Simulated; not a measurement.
# Te4O8Be2, a composed functional: a self-consistent calculation at fixed positions

Program: an electronic-structure code (development build), plane waves with its own PAW datasets. The cell is a known structure type with other elements put in, at an estimated volume. It was generated, and needn't be a real material.

## Input

Lengths are in Å, energies in eV and positions fractional. Keys for the starting density, mixing and convergence are left out.

```yaml
crystal:
  lattice:
    - [3.161027, 4.988513, 0.0]
    - [3.161027, -4.988513, 0.0]
    - [0.0, 0.0, -7.705745]
  atoms:
    - { symbol: Te, position: [0.1882, 0.8118, 0.75] }
    - { symbol: Te, position: [0.8118, 0.1882, 0.25] }
    - { symbol: O, position: [0.72758, 0.81244, 0.75] }
    - { symbol: O, position: [0.27242, 0.18756, 0.25] }
    - { symbol: O, position: [0.81244, 0.72758, 0.25] }
    - { symbol: O, position: [0.18756, 0.27242, 0.75] }
    - { symbol: O, position: [0.24929, 0.75071, 0.43598] }
    - { symbol: O, position: [0.75071, 0.24929, 0.93598] }
    - { symbol: O, position: [0.75071, 0.24929, 0.56402] }
    - { symbol: O, position: [0.24929, 0.75071, 0.06402] }
    - { symbol: Te, position: [0.5, 0.5, 0.0] }
    - { symbol: Te, position: [0.5, 0.5, 0.5] }
    - { symbol: Be, position: [0.85361, 0.14639, 0.75] }
    - { symbol: Be, position: [0.14639, 0.85361, 0.25] }
kpoints:
  mp_grid: { grid: [4, 4, 3], shift: [0.5, 0.5, 0.5] }
magnetization:
  spin_polarized: false
scf:
  occupations: { method: gaussian, width: 0.0559 }
  lower_state_search: "off"
hamiltonian:
  pseudopotentials: { kind: paw }
  xc: { exchange: r2scan, correlation: pbesol }
basis:
  ecutwfc: 500
```

## Result

- Free energy: -32747.3238 eV per cell, -2339.0946 eV per atom (its zero depends on the PAW datasets)
- Energy extrapolated to zero smearing: -32747.3168 eV per cell
- Valence electrons: 116
- k-points at the start of the run: 12
- Spin: not polarised

Electrons near each atom are the smooth valence density's integral over a sphere (radii in Å: Te 1.40, O 0.95, Be 1.31). The spheres may overlap, only waves up to 11 Å⁻¹ are summed, and the values aren't ionic charges.

| Atom | Electrons |
|---|---|
| Te 1 | 13.55 |
| Te 2 | 13.55 |
| O 3 | 5.48 |
| O 4 | 5.48 |
| O 5 | 5.48 |
| O 6 | 5.48 |
| O 7 | 5.51 |
| O 8 | 5.51 |
| O 9 | 5.51 |
| O 10 | 5.51 |
| Te 11 | 13.40 |
| Te 12 | 13.40 |
| Be 13 | 2.82 |
| Be 14 | 2.82 |

Long-wave Fourier components of the smooth valence density, as its integral over the cell times exp(-iG·r), in electrons:

| h k l | d, Å | Re | Im |
|---|---|---|---|
| 0 1 0 | 5.340 | -11.7 | 0.00 |
| 1 0 0 | 5.340 | -11.7 | 0.00 |
| 1 -1 0 | 4.989 | 2.99 | 0.00 |
| 0 1 1 | 4.389 | -11.4 | 0.00 |
| 0 1 -1 | 4.389 | 11.4 | 0.00 |
| 1 0 1 | 4.389 | 11.4 | 0.00 |
| 1 0 -1 | 4.389 | -11.4 | 0.00 |
| 1 -1 1 | 4.188 | 3.83 | 0.00 |
| 1 -1 -1 | 4.188 | -3.83 | 0.00 |
| 0 0 2 | 3.853 | -7.88 | 0.00 |
| 1 1 0 | 3.161 | 39.4 | 0.00 |
| 0 1 2 | 3.124 | -29.0 | 0.00 |
| 0 1 -2 | 3.124 | -29.0 | 0.00 |
| 1 0 2 | 3.124 | -29.0 | 0.00 |

This state isn't known to be the ground state.
